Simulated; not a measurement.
# PdF6Cu2, r2SCAN: a self-consistent calculation at fixed positions

Program: an electronic-structure code (development build), plane waves with its own PAW datasets. The cell is a known structure type with other elements put in, at an estimated volume. It was generated, and needn't be a real material.

## Input

Lengths are in Å, energies in eV and positions fractional. Keys for the starting density, mixing and convergence are left out.

```yaml
crystal:
  lattice:
    - [0.0, 3.64507681, 3.64507681]
    - [3.64507681, 0.0, 3.64507681]
    - [3.64507681, 3.64507681, 0.0]
  atoms:
    - { symbol: Pd, position: [0.0, 0.0, 0.0] }
    - { symbol: F, position: [0.79, 0.21, 0.21] }
    - { symbol: F, position: [0.21, 0.79, 0.21] }
    - { symbol: F, position: [0.21, 0.79, 0.79] }
    - { symbol: F, position: [0.79, 0.21, 0.79] }
    - { symbol: F, position: [0.21, 0.21, 0.79] }
    - { symbol: F, position: [0.79, 0.79, 0.21] }
    - { symbol: Cu, position: [0.25, 0.25, 0.25] }
    - { symbol: Cu, position: [0.75, 0.75, 0.75] }
kpoints:
  mp_grid: { grid: [4, 4, 4], shift: [0.0, 0.0, 0.0] }
magnetization:
  spin_polarized: false
scf:
  occupations: { method: methfessel_paxton, width: 0.2986 }
  lower_state_search: "off"
hamiltonian:
  pseudopotentials: { kind: paw }
  xc: r2scan
basis:
  ecutwfc: 500
```

## Result

- Free energy: -25078.5444 eV per cell, -2786.5049 eV per atom (its zero depends on the PAW datasets)
- Energy extrapolated to zero smearing: -25078.5934 eV per cell
- Valence electrons: 98
- k-points at the start of the run: 8
- Spin: not polarised

Electrons near each atom are the smooth valence density's integral over a sphere (radii in Å: Pd 1.40, F 0.96, Cu 1.40). The spheres may overlap, only waves up to 11 Å⁻¹ are summed, and the values aren't ionic charges.

| Atom | Electrons |
|---|---|
| Pd 1 | 27.35 |
| F 2 | 7.25 |
| F 3 | 7.25 |
| F 4 | 7.25 |
| F 5 | 7.25 |
| F 6 | 7.25 |
| F 7 | 7.25 |
| Cu 8 | 17.85 |
| Cu 9 | 17.85 |

Long-wave Fourier components of the smooth valence density, as its integral over the cell times exp(-iG·r), in electrons:

| h k l | d, Å | Re | Im |
|---|---|---|---|
| 0 1 0 | 4.209 | 23.0 | 0.00 |
| 1 0 0 | 4.209 | 23.0 | 0.00 |
| 0 0 1 | 4.209 | 23.0 | 0.00 |
| 1 1 1 | 4.209 | 23.0 | 0.00 |
| 1 1 0 | 3.645 | -5.19 | 0.00 |
| 0 1 1 | 3.645 | -5.19 | 0.00 |
| 1 0 1 | 3.645 | -5.19 | 0.00 |
| 1 -1 0 | 2.578 | 29.7 | 0.00 |
| 0 1 -1 | 2.578 | 29.7 | 0.00 |
| 1 0 -1 | 2.578 | 29.7 | 0.00 |
| 1 1 2 | 2.578 | 29.7 | 0.00 |
| 1 2 1 | 2.578 | 29.7 | 0.00 |
| 2 1 1 | 2.578 | 29.7 | 0.00 |
| 0 2 1 | 2.198 | 6.80 | 0.00 |

This state isn't known to be the ground state.
